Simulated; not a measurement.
# Te8Ho2In4, r2SCAN: a self-consistent calculation at fixed positions

Program: an electronic-structure code (development build), plane waves with its own PAW datasets. The cell is a known structure type with other elements put in, at an estimated volume. It was generated, and needn't be a real material.

## Input

Lengths are in Å, energies in eV and positions fractional. Keys for the starting density, mixing and convergence are left out.

```yaml
crystal:
  lattice:
    - [3.267319, 5.63346, 0.0]
    - [3.267319, -5.63346, 0.0]
    - [0.0, 0.0, -11.279523]
  atoms:
    - { symbol: Te, position: [0.6628, 0.8064, 0.0] }
    - { symbol: Te, position: [0.3372, 0.1936, 0.0] }
    - { symbol: Te, position: [0.8064, 0.6628, 0.5] }
    - { symbol: Te, position: [0.1936, 0.3372, 0.5] }
    - { symbol: Ho, position: [0.5, 0.5, 0.75] }
    - { symbol: Ho, position: [0.5, 0.5, 0.25] }
    - { symbol: Te, position: [0.5, 0.0, 0.6784] }
    - { symbol: Te, position: [0.0, 0.5, 0.8216] }
    - { symbol: Te, position: [0.5, 0.0, 0.3216] }
    - { symbol: Te, position: [0.0, 0.5, 0.1784] }
    - { symbol: In, position: [0.237, 0.7596, 0.0] }
    - { symbol: In, position: [0.763, 0.2404, 0.0] }
    - { symbol: In, position: [0.7596, 0.237, 0.5] }
    - { symbol: In, position: [0.2404, 0.763, 0.5] }
kpoints:
  mp_grid: { grid: [3, 3, 2], shift: [0.5, 0.5, 0.5] }
magnetization:
  spin_polarized: false
scf:
  occupations: { method: fermi_dirac }
  lower_state_search: standard
hamiltonian:
  pseudopotentials: { kind: paw }
  xc: r2scan
basis:
  ecutwfc: 500
```

## Result

- Free energy: -101069.1690 eV per cell, -7219.2264 eV per atom (its zero depends on the PAW datasets)
- Energy extrapolated to zero smearing: -101068.7448 eV per cell
- Valence electrons: 222
- k-points at the start of the run: 9 (the crystal's symmetry wasn't imposed)
- Spin: not polarised

Electrons near each atom are the smooth valence density's integral over a sphere (radii in Å: Te 1.40, Ho 1.40, In 1.40). The spheres may overlap, only waves up to 11 Å⁻¹ are summed, and the values aren't ionic charges.

| Atom | Electrons |
|---|---|
| Te 1 | 14.34 |
| Te 2 | 14.34 |
| Te 3 | 14.34 |
| Te 4 | 14.34 |
| Ho 5 | 18.86 |
| Ho 6 | 18.86 |
| Te 7 | 14.34 |
| Te 8 | 14.34 |
| Te 9 | 14.34 |
| Te 10 | 14.34 |
| In 11 | 11.83 |
| In 12 | 11.83 |
| In 13 | 11.83 |
| In 14 | 11.83 |

Long-wave Fourier components of the smooth valence density, as its integral over the cell times exp(-iG·r), in electrons:

| h k l | d, Å | Re | Im |
|---|---|---|---|
| 0 1 0 | 5.653 | -37.6 | 0.00 |
| 1 0 0 | 5.653 | -37.6 | 0.00 |
| 0 0 2 | 5.640 | 27.6 | 0.00 |
| 1 -1 0 | 5.633 | -27.3 | 0.00 |
| 0 1 1 | 5.054 | -0.49 | 0.00 |
| 0 1 -1 | 5.054 | -0.49 | 0.00 |
| 1 0 1 | 5.054 | 0.49 | 0.00 |
| 1 0 -1 | 5.054 | 0.49 | 0.00 |
| 0 1 2 | 3.993 | 30.3 | 0.00 |
| 0 1 -2 | 3.993 | 30.3 | 0.00 |
| 1 0 2 | 3.993 | 30.3 | 0.00 |
| 1 0 -2 | 3.993 | 30.3 | 0.00 |
| 1 -1 2 | 3.986 | -10.9 | 0.00 |
| 1 -1 -2 | 3.986 | -10.9 | 0.00 |

This state isn't known to be the ground state.
